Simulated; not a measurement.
# In2Sb4S8Cl2, PBE: a self-consistent calculation at fixed positions

Program: an electronic-structure code (development build), plane waves with its own PAW datasets. The cell is a slab in vacuum. It was generated, and needn't be a real material.

## Input

Lengths are in Å, energies in eV and positions fractional. Keys for the starting density, mixing and convergence are left out.

```yaml
crystal:
  lattice:
    - [10.2378, 0.0, 0.0]
    - [-4.899488, 10.355479, 0.0]
    - [0.0, 0.0, 14.850435]
  atoms:
    - { symbol: In, position: [0.838259, 0.608019, 0.227842] }
    - { symbol: In, position: [0.068148, 0.470253, 0.130911] }
    - { symbol: Sb, position: [0.688841, 0.789715, 0.040253] }
    - { symbol: Sb, position: [0.291373, 0.23477, 0.050578] }
    - { symbol: Sb, position: [0.640935, 0.105226, 0.124468] }
    - { symbol: Sb, position: [0.256742, 0.929454, 0.224038] }
    - { symbol: S, position: [0.452798, 0.169352, 0.206579] }
    - { symbol: S, position: [0.472585, 0.879236, 0.111198] }
    - { symbol: S, position: [0.831895, 0.008429, 0.021544] }
    - { symbol: S, position: [0.182572, 0.01303, 0.066977] }
    - { symbol: S, position: [0.787904, 0.797977, 0.188644] }
    - { symbol: S, position: [0.099496, 0.228213, 0.152421] }
    - { symbol: Cl, position: [0.650062, 0.484361, 0.070335] }
    - { symbol: Cl, position: [0.339694, 0.53877, 0.001749] }
    - { symbol: S, position: [0.892465, 0.410656, 0.24247] }
    - { symbol: S, position: [0.053122, 0.650654, 0.092003] }
kpoints:
  mp_grid: { grid: [2, 2, 1], shift: [0.5, 0.5, 0.0] }
magnetization:
  spin_polarized: false
scf:
  occupations: { method: fermi_dirac }
  lower_state_search: "off"
hamiltonian:
  pseudopotentials: { kind: paw }
  xc: pbe
basis:
  ecutwfc: 420
```

## Result

- Free energy: -46507.7034 eV per cell, -2906.7315 eV per atom (its zero depends on the PAW datasets)
- Energy extrapolated to zero smearing: -46507.6360 eV per cell
- Valence electrons: 148
- k-points at the start of the run: 2
- Spin: not polarised

Electrons near each atom are the smooth valence density's integral over a sphere (radii in Å: In 1.40, Sb 1.40, S 1.32, Cl 1.28). The spheres may overlap, only waves up to 11 Å⁻¹ are summed, and the values aren't ionic charges.

| Atom | Electrons |
|---|---|
| In 1 | 11.26 |
| In 2 | 11.55 |
| Sb 3 | 12.99 |
| Sb 4 | 12.97 |
| Sb 5 | 12.84 |
| Sb 6 | 12.74 |
| S 7 | 5.12 |
| S 8 | 5.11 |
| S 9 | 5.21 |
| S 10 | 5.25 |
| S 11 | 5.24 |
| S 12 | 5.10 |
| Cl 13 | 6.10 |
| Cl 14 | 6.09 |
| S 15 | 5.26 |
| S 16 | 5.28 |

Long-wave Fourier components of the smooth valence density, as its integral over the cell times exp(-iG·r), in electrons:

| h k l | d, Å | Re | Im |
|---|---|---|---|
| 0 0 1 | 14.850 | 91.9 | -88.9 |
| 0 1 0 | 10.355 | 6.16 | 2.90 |
| 1 0 0 | 9.254 | 1.38 | 2.31 |
| 1 -1 0 | 9.100 | -0.01 | -11.7 |
| 0 1 1 | 8.494 | 6.65 | -5.32 |
| 0 1 -1 | 8.494 | 3.06 | 3.33 |
| 1 0 1 | 7.854 | -3.61 | -7.89 |
| 1 0 -1 | 7.854 | -9.32 | 8.02 |
| 1 -1 1 | 7.759 | -8.95 | 23.6 |
| 1 -1 -1 | 7.759 | 33.1 | -6.66 |
| 0 0 2 | 7.425 | 4.69 | -79.1 |
| 0 1 2 | 6.034 | -4.58 | -10.0 |
| 0 1 -2 | 6.034 | 5.65 | 2.94 |
| 1 0 2 | 5.792 | -13.7 | -2.69 |

This state isn't known to be the ground state.
